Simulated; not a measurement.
# Be4Zr3K, a composed functional: a self-consistent calculation at fixed positions

Program: an electronic-structure code (development build), plane waves with its own PAW datasets. The cell is a known structure type with other elements put in, at an estimated volume. It was generated, and needn't be a real material.

## Input

Lengths are in Å, energies in eV and positions fractional. Keys for the starting density, mixing and convergence are left out.

```yaml
crystal:
  lattice:
    - [1.912647, 3.312796, 0.0]
    - [-1.912647, 3.312796, 0.0]
    - [0.0, -2.208531, 10.240363]
  atoms:
    - { symbol: Be, position: [0.08918, 0.08918, 0.26754] }
    - { symbol: Be, position: [0.91082, 0.91082, 0.73246] }
    - { symbol: Be, position: [0.30141, 0.30141, 0.90423] }
    - { symbol: Be, position: [0.69859, 0.69859, 0.09577] }
    - { symbol: Zr, position: [0.22775, 0.22775, 0.68325] }
    - { symbol: Zr, position: [0.77225, 0.77225, 0.31675] }
    - { symbol: Zr, position: [0.0, 0.0, 0.0] }
    - { symbol: K, position: [0.5, 0.5, 0.5] }
kpoints:
  mp_grid: { grid: [6, 6, 2], shift: [0.0, 0.0, 0.0] }
magnetization:
  spin_polarized: false
scf:
  occupations: { method: fermi_dirac }
  lower_state_search: "off"
hamiltonian:
  pseudopotentials: { kind: paw }
  xc: { exchange: { pbe: 0.72, rpw86: 0.28 }, correlation: pbe }
basis:
  ecutwfc: 420
```

## Result

- Free energy: -14489.5671 eV per cell, -1811.1959 eV per atom (its zero depends on the PAW datasets)
- Energy extrapolated to zero smearing: -14489.4802 eV per cell
- Valence electrons: 53
- k-points at the start of the run: 26
- Spin: not polarised

Electrons near each atom are the smooth valence density's integral over a sphere (radii in Å: Be 1.31, Zr 1.40, K 1.40). The spheres may overlap, only waves up to 11 Å⁻¹ are summed, and the values aren't ionic charges.

| Atom | Electrons |
|---|---|
| Be 1 | 2.37 |
| Be 2 | 2.37 |
| Be 3 | 2.19 |
| Be 4 | 2.19 |
| Zr 5 | 10.40 |
| Zr 6 | 10.40 |
| Zr 7 | 10.23 |
| K 8 | 8.21 |

Long-wave Fourier components of the smooth valence density, as its integral over the cell times exp(-iG·r), in electrons:

| h k l | d, Å | Re | Im |
|---|---|---|---|
| 0 0 1 | 10.240 | -3.70 | 0.00 |
| 0 0 2 | 5.120 | 2.04 | 0.00 |
| 0 0 3 | 3.413 | 14.4 | 0.00 |
| 1 1 -1 | 3.294 | 3.76 | 0.00 |
| 0 1 0 | 3.294 | 3.76 | 0.00 |
| 1 0 0 | 3.294 | 3.76 | 0.00 |
| 1 1 0 | 3.238 | -1.12 | 0.00 |
| 0 1 -1 | 3.238 | -1.11 | 0.00 |
| 1 0 -1 | 3.238 | -1.11 | 0.00 |
| 0 1 1 | 3.042 | 20.6 | 0.00 |
| 1 1 -2 | 3.042 | 20.6 | 0.00 |
| 1 0 1 | 3.042 | 20.6 | 0.00 |
| 0 1 -2 | 2.916 | 5.95 | 0.00 |
| 1 1 1 | 2.916 | 5.95 | 0.00 |

This state isn't known to be the ground state.
